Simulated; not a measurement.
# V4Fe4, r2SCAN: a self-consistent calculation at fixed positions

Program: an electronic-structure code (development build), plane waves with its own PAW datasets. The cell is a slab in vacuum. It was generated, and needn't be a real material.

## Input

Lengths are in Å, energies in eV and positions fractional. Keys for the starting density, mixing and convergence are left out.

```yaml
crystal:
  lattice:
    - [2.94419, 0.0, 0.0]
    - [0.137279, -2.913917, 0.0]
    - [0.0, 0.0, 21.598643]
  atoms:
    - { symbol: V, position: [0.453601, 0.525271, 0.027284] }
    - { symbol: V, position: [0.53216, 0.605651, 0.175251] }
    - { symbol: V, position: [0.491684, 0.748424, 0.312936] }
    - { symbol: V, position: [0.45707, 0.883641, 0.453251] }
    - { symbol: Fe, position: [0.963617, 0.08277, 0.106278] }
    - { symbol: Fe, position: [0.029301, 0.192328, 0.244471] }
    - { symbol: Fe, position: [0.049328, 0.279408, 0.379122] }
    - { symbol: Fe, position: [0.928923, 0.445373, 0.514993] }
kpoints:
  mp_grid: { grid: [6, 6, 1], shift: [0.5, 0.5, 0.0] }
magnetization:
  spin_polarized: false
scf:
  occupations: { method: fermi_dirac }
  lower_state_search: "off"
hamiltonian:
  pseudopotentials: { kind: paw }
  xc: r2scan
basis:
  ecutwfc: 500
```

## Result

- Free energy: -29605.8179 eV per cell, -3700.7272 eV per atom (its zero depends on the PAW datasets)
- Energy extrapolated to zero smearing: -29605.5831 eV per cell
- Valence electrons: 116
- k-points at the start of the run: 18
- Spin: not polarised

Electrons near each atom are the smooth valence density's integral over a sphere (radii in Å: V 1.40, Fe 1.40). The spheres may overlap, only waves up to 11 Å⁻¹ are summed, and the values aren't ionic charges.

| Atom | Electrons |
|---|---|
| V 1 | 11.82 |
| V 2 | 12.38 |
| V 3 | 12.44 |
| V 4 | 12.47 |
| Fe 5 | 15.83 |
| Fe 6 | 16.03 |
| Fe 7 | 16.03 |
| Fe 8 | 15.62 |

Long-wave Fourier components of the smooth valence density, as the integral over the cell of the density times exp(-iG·r), in electrons:

| h k l | d, Å | Re | Im |
|---|---|---|---|
| 0 0 1 | 21.599 | -13.1 | -64.4 |
| 0 0 2 | 10.799 | 10.2 | -2.05 |
| 0 0 3 | 7.199 | -10.5 | -14.6 |
| 0 0 4 | 5.400 | 9.84 | -5.58 |
| 0 0 5 | 4.320 | -8.84 | -3.15 |
| 0 0 6 | 3.600 | 6.92 | -7.53 |
| 0 0 7 | 3.086 | -8.03 | 7.77 |
| 1 0 0 | 2.941 | 11.3 | -1.42 |
| 1 0 1 | 2.914 | -12.6 | -5.78 |
| 1 0 -1 | 2.914 | -6.03 | 6.56 |
| 0 1 0 | 2.914 | -7.10 | -11.2 |
| 0 1 1 | 2.888 | -4.15 | -1.95 |
| 0 1 -1 | 2.888 | 10.9 | 6.29 |
| 1 0 2 | 2.838 | 7.26 | -0.86 |

This state isn't known to be the ground state. Spin polarisation was switched off, and a magnetic state may lie much lower.
